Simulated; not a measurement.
# Tl2Sr2, a composed functional: a self-consistent calculation at fixed positions

Program: an electronic-structure code (development build), plane waves with its own PAW datasets. The cell is a known structure type with other elements put in, then strained and with its atoms displaced. It was generated, and needn't be a real material.

## Input

Lengths are in Å, energies in eV and positions fractional. Keys for the starting density, mixing and convergence are left out.

```yaml
crystal:
  lattice:
    - [-0.095161, 3.784993, 3.76763]
    - [3.688256, -0.138544, 3.811013]
    - [3.744211, 3.884331, -0.194499]
  atoms:
    - { symbol: Tl, position: [0.510971, 0.541974, 0.439544] }
    - { symbol: Tl, position: [0.722302, 0.694393, 0.75147] }
    - { symbol: Sr, position: [0.031064, 0.967174, 0.053282] }
    - { symbol: Sr, position: [0.195093, 0.305959, 0.247619] }
kpoints:
  mp_grid: { grid: [4, 4, 4], shift: [0.5, 0.5, 0.5] }
magnetization:
  spin_polarized: false
scf:
  occupations: { method: fermi_dirac }
  lower_state_search: "off"
hamiltonian:
  pseudopotentials: { kind: paw }
  xc: { exchange: r2scan, correlation: pbesol }
basis:
  ecutwfc: 500
```

## Result

- Free energy: -30068.9219 eV per cell, -7517.2305 eV per atom (its zero depends on the PAW datasets)
- Energy extrapolated to zero smearing: -30068.8727 eV per cell
- Valence electrons: 46
- k-points at the start of the run: 32
- Spin: not polarised

Electrons near each atom are the smooth valence density's integral over a sphere (radii in Å: Tl 1.40, Sr 1.40). The spheres may overlap, only waves up to 11 Å⁻¹ are summed, and the values aren't ionic charges.

| Atom | Electrons |
|---|---|
| Tl 1 | 11.45 |
| Tl 2 | 11.44 |
| Sr 3 | 8.17 |
| Sr 4 | 8.18 |

Long-wave Fourier components of the smooth valence density, as its integral over the cell times exp(-iG·r), in electrons:

| h k l | d, Å | Re | Im |
|---|---|---|---|
| 0 0 1 | 4.576 | -2.57 | -2.82 |
| 0 1 0 | 4.487 | -8.44 | 6.74 |
| 1 0 0 | 4.429 | -2.56 | 2.66 |
| 1 1 1 | 4.282 | 1.24 | -4.35 |
| 1 0 1 | 3.898 | -0.78 | -3.89 |
| 1 1 0 | 3.879 | 0.70 | -7.12 |
| 0 1 1 | 3.761 | 0.73 | -0.65 |
| 0 1 -1 | 2.838 | 18.9 | -0.97 |
| 1 0 -1 | 2.756 | 19.8 | 0.33 |
| 1 -1 0 | 2.723 | 18.8 | 1.13 |
| 1 1 2 | 2.691 | 18.1 | 3.09 |
| 2 1 1 | 2.669 | 17.7 | 3.08 |
| 1 2 1 | 2.648 | 17.1 | 1.49 |
| 1 1 -1 | 2.398 | -3.36 | 5.53 |

This state isn't known to be the ground state.
